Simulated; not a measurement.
# Ag2Zr2Ru3BrB2, PBE: a self-consistent calculation at fixed positions

Program: an electronic-structure code (development build), plane waves with its own PAW datasets. The cell is a stack of two films. It was generated, and needn't be a real material.

## Input

Lengths are in Å, energies in eV and positions fractional. Keys for the starting density, mixing and convergence are left out.

```yaml
crystal:
  lattice:
    - [3.356758, -0.026512, -0.013692]
    - [-0.049341, 6.191335, 0.037493]
    - [-0.03675, 0.054072, 8.829652]
  atoms:
    - { symbol: Ag, position: [0.330379, 0.10678, 0.121112] }
    - { symbol: Ag, position: [0.830123, 0.917095, 0.341314] }
    - { symbol: Zr, position: [0.324904, 0.68532, 0.122913] }
    - { symbol: Zr, position: [0.841118, 0.375467, 0.336702] }
    - { symbol: Ru, position: [0.913889, 0.740019, 0.640221] }
    - { symbol: Ru, position: [0.940632, 0.988921, 0.879287] }
    - { symbol: Ru, position: [0.95719, 0.256734, 0.640214] }
    - { symbol: Br, position: [0.434165, 0.472434, 0.889193] }
    - { symbol: B, position: [0.411687, 0.49156, 0.56066] }
    - { symbol: B, position: [0.446095, 0.990975, 0.716539] }
kpoints:
  mp_grid: { grid: [5, 3, 2], shift: [0.5, 0.0, 0.0] }
magnetization:
  spin_polarized: true
scf:
  occupations: { method: fermi_dirac }
hamiltonian:
  pseudopotentials: { kind: paw }
  xc: pbe
basis:
  ecutwfc: 420
```

## Result

- Free energy: -44274.9971 eV per cell, -4427.4997 eV per atom (its zero depends on the PAW datasets)
- Energy extrapolated to zero smearing: -44274.8297 eV per cell
- Valence electrons: 123
- k-points at the start of the run: 16
- Spin: collinear
- Total spin moment of the cell: about 1.1 μB

Electrons near each atom are the smooth valence density's integral over a sphere (radii in Å: Ag 1.40, Zr 1.40, Ru 1.40, Br 1.40, B 1.15). The spheres may overlap, only waves up to 11 Å⁻¹ are summed, and the values aren't ionic charges. The spin moments are the program's own, from other spheres that don't overlap.

| Atom | Electrons | Spin moment, μB |
|---|---|---|
| Ag 1 | 18.22 | 0.01 |
| Ag 2 | 18.08 | 0.01 |
| Zr 3 | 10.08 | -0.01 |
| Zr 4 | 9.95 | 0.02 |
| Ru 5 | 14.91 | 0.32 |
| Ru 6 | 15.11 | 0.46 |
| Ru 7 | 15.01 | 0.07 |
| Br 8 | 6.12 | 0.02 |
| B 9 | 2.58 | -0.01 |
| B 10 | 2.68 | -0.02 |

Long-wave Fourier components of the smooth valence density, as its integral over the cell times exp(-iG·r), in electrons:

| h k l | d, Å | Re | Im |
|---|---|---|---|
| 0 0 1 | 8.829 | -1.10 | -3.25 |
| 0 1 0 | 6.190 | 24.3 | 0.04 |
| 0 1 1 | 5.098 | 10.6 | -8.81 |
| 0 1 -1 | 5.040 | 10.5 | 4.10 |
| 0 0 2 | 4.415 | -12.9 | -12.0 |
| 0 1 2 | 3.615 | -9.32 | 6.38 |
| 0 1 -2 | 3.574 | -0.37 | -8.62 |
| 1 0 0 | 3.356 | 23.7 | 9.00 |
| 1 0 -1 | 3.146 | -12.6 | -38.7 |
| 1 0 1 | 3.129 | -21.9 | -8.37 |
| 0 2 0 | 3.095 | 1.10 | 2.61 |
| 1 -1 0 | 2.970 | 16.6 | 1.82 |
| 0 0 3 | 2.943 | 15.0 | 3.05 |
| 0 2 1 | 2.932 | 16.3 | -28.0 |

This state isn't known to be the ground state.
